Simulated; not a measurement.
# Mn4Ge4Y4, a composed functional: a self-consistent calculation at fixed positions

Program: an electronic-structure code (development build), plane waves with its own PAW datasets. The cell is strained, with displaced atoms. It was generated, and needn't be a real material.

## Input

Lengths are in Å, energies in eV and positions fractional. Keys for the starting density, mixing and convergence are left out.

```yaml
crystal:
  lattice:
    - [6.640748, 0.00758, -0.014125]
    - [0.00442, 3.99874, 0.090295]
    - [-0.016385, 0.179623, 8.210925]
  atoms:
    - { symbol: Mn, position: [0.171022, 0.29566, 0.025573] }
    - { symbol: Mn, position: [0.336276, 0.748249, 0.57262] }
    - { symbol: Mn, position: [0.65101, 0.241309, 0.452286] }
    - { symbol: Mn, position: [0.854689, 0.719879, 0.949206] }
    - { symbol: Ge, position: [0.286463, 0.25146, 0.372649] }
    - { symbol: Ge, position: [0.209683, 0.74733, 0.873548] }
    - { symbol: Ge, position: [0.753073, 0.241988, 0.124009] }
    - { symbol: Ge, position: [0.712761, 0.773049, 0.633329] }
    - { symbol: "Y", position: [0.000518, 0.220087, 0.674911] }
    - { symbol: "Y", position: [0.477775, 0.764261, 0.186695] }
    - { symbol: "Y", position: [0.549008, 0.308123, 0.813808] }
    - { symbol: "Y", position: [0.998701, 0.748959, 0.307732] }
kpoints:
  mp_grid: { grid: [3, 5, 3], shift: [0.0, 0.5, 0.5] }
magnetization:
  spin_polarized: false
scf:
  occupations: { method: cold, width: 0.1204 }
  lower_state_search: "off"
hamiltonian:
  pseudopotentials: { kind: paw }
  xc: { exchange: { rpw86: 0.82, rpbe: 0.18 }, correlation: vwn5 }
basis:
  ecutwfc: 420
```

## Result

- Free energy: -48917.9479 eV per cell, -4076.4957 eV per atom (its zero depends on the PAW datasets)
- Energy extrapolated to zero smearing: -48917.9449 eV per cell
- Valence electrons: 160
- k-points at the start of the run: 23
- Spin: not polarised

Electrons near each atom are the smooth valence density's integral over a sphere (radii in Å: Mn 1.40, Ge 1.40, Y 1.40). The spheres may overlap, only waves up to 11 Å⁻¹ are summed, and the values aren't ionic charges.

| Atom | Electrons |
|---|---|
| Mn 1 | 14.65 |
| Mn 2 | 14.51 |
| Mn 3 | 14.57 |
| Mn 4 | 14.63 |
| Ge 5 | 13.31 |
| Ge 6 | 13.49 |
| Ge 7 | 13.27 |
| Ge 8 | 13.45 |
| Y 9 | 9.09 |
| Y 10 | 9.08 |
| Y 11 | 9.14 |
| Y 12 | 8.99 |

Long-wave Fourier components of the smooth valence density, as the integral over the cell of the density times exp(-iG·r), in electrons:

| h k l | d, Å | Re | Im |
|---|---|---|---|
| 0 0 1 | 8.205 | 1.50 | 4.32 |
| 1 0 0 | 6.641 | -2.08 | 0.15 |
| 1 0 -1 | 5.173 | 21.0 | -3.01 |
| 1 0 1 | 5.151 | 19.7 | 2.28 |
| 0 0 2 | 4.102 | 18.1 | -0.31 |
| 0 1 0 | 3.996 | -3.97 | 0.68 |
| 0 1 1 | 3.657 | -29.6 | 0.25 |
| 0 1 -1 | 3.531 | 14.0 | 2.66 |
| 1 0 -2 | 3.497 | -15.8 | -6.85 |
| 1 0 2 | 3.484 | 20.0 | 3.30 |
| 1 1 0 | 3.427 | 2.57 | 7.61 |
| 1 -1 0 | 3.420 | -4.17 | -1.00 |
| 2 0 0 | 3.320 | -33.2 | -5.72 |
| 1 1 1 | 3.204 | -3.55 | 5.80 |

This state isn't known to be the ground state. Spin polarisation was switched off, and a magnetic state may lie much lower.
